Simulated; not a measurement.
# In3Pd3La3, r2SCAN: a self-consistent calculation at fixed positions

Program: an electronic-structure code (development build), plane waves with its own PAW datasets. The cell is a slab in vacuum. It was generated, and needn't be a real material.

## Input

Lengths are in Å, energies in eV and positions fractional. Keys for the starting density, mixing and convergence are left out.

```yaml
crystal:
  lattice:
    - [3.945989, 0.0, 0.0]
    - [0.32668, -7.496057, 0.0]
    - [0.0, 0.0, 19.020719]
  atoms:
    - { symbol: In, position: [0.50251, 0.540853, 0.216307] }
    - { symbol: In, position: [0.491937, 0.056547, 0.040177] }
    - { symbol: In, position: [0.541061, 0.154885, 0.303484] }
    - { symbol: Pd, position: [0.982071, 0.406484, 0.295873] }
    - { symbol: La, position: [0.003398, 0.725017, 0.101935] }
    - { symbol: La, position: [0.024161, 0.236411, 0.167459] }
    - { symbol: La, position: [0.965938, 0.816318, 0.305305] }
    - { symbol: Pd, position: [0.524817, 0.899986, 0.187467] }
    - { symbol: Pd, position: [0.497913, 0.43793, 0.075726] }
kpoints:
  mp_grid: { grid: [5, 3, 1], shift: [0.5, 0.0, 0.0] }
magnetization:
  spin_polarized: false
scf:
  occupations: { method: fermi_dirac }
  lower_state_search: "off"
hamiltonian:
  pseudopotentials: { kind: paw }
  xc: r2scan
basis:
  ecutwfc: 500
```

## Result

- Free energy: -56589.4936 eV per cell, -6287.7215 eV per atom (its zero depends on the PAW datasets)
- Energy extrapolated to zero smearing: -56589.3755 eV per cell
- Valence electrons: 126
- k-points at the start of the run: 8
- Spin: not polarised

Electrons near each atom are the smooth valence density's integral over a sphere (radii in Å: In 1.40, Pd 1.40, La 1.40). The spheres may overlap, only waves up to 11 Å⁻¹ are summed, and the values aren't ionic charges.

| Atom | Electrons |
|---|---|
| In 1 | 11.76 |
| In 2 | 11.40 |
| In 3 | 11.59 |
| Pd 4 | 17.44 |
| La 5 | 8.31 |
| La 6 | 8.32 |
| La 7 | 8.25 |
| Pd 8 | 17.48 |
| Pd 9 | 17.33 |

Long-wave Fourier components of the smooth valence density, as the integral over the cell of the density times exp(-iG·r), in electrons:

| h k l | d, Å | Re | Im |
|---|---|---|---|
| 0 0 1 | 19.021 | 38.7 | -95.0 |
| 0 0 2 | 9.510 | -36.3 | -31.6 |
| 0 1 0 | 7.496 | -6.57 | -8.65 |
| 0 1 1 | 6.974 | -5.29 | 7.33 |
| 0 1 -1 | 6.974 | 4.26 | -6.12 |
| 0 0 3 | 6.340 | 6.51 | 4.68 |
| 0 1 2 | 5.887 | 11.8 | 0.65 |
| 0 1 -2 | 5.887 | -3.58 | -2.63 |
| 0 1 3 | 4.841 | -3.19 | -15.4 |
| 0 1 -3 | 4.841 | -2.26 | -18.0 |
| 0 0 4 | 4.755 | 7.73 | -28.4 |
| 0 1 4 | 4.015 | -18.3 | 9.08 |
| 0 1 -4 | 4.015 | 19.0 | -17.7 |
| 1 0 0 | 3.942 | -24.1 | 5.82 |

This state isn't known to be the ground state.
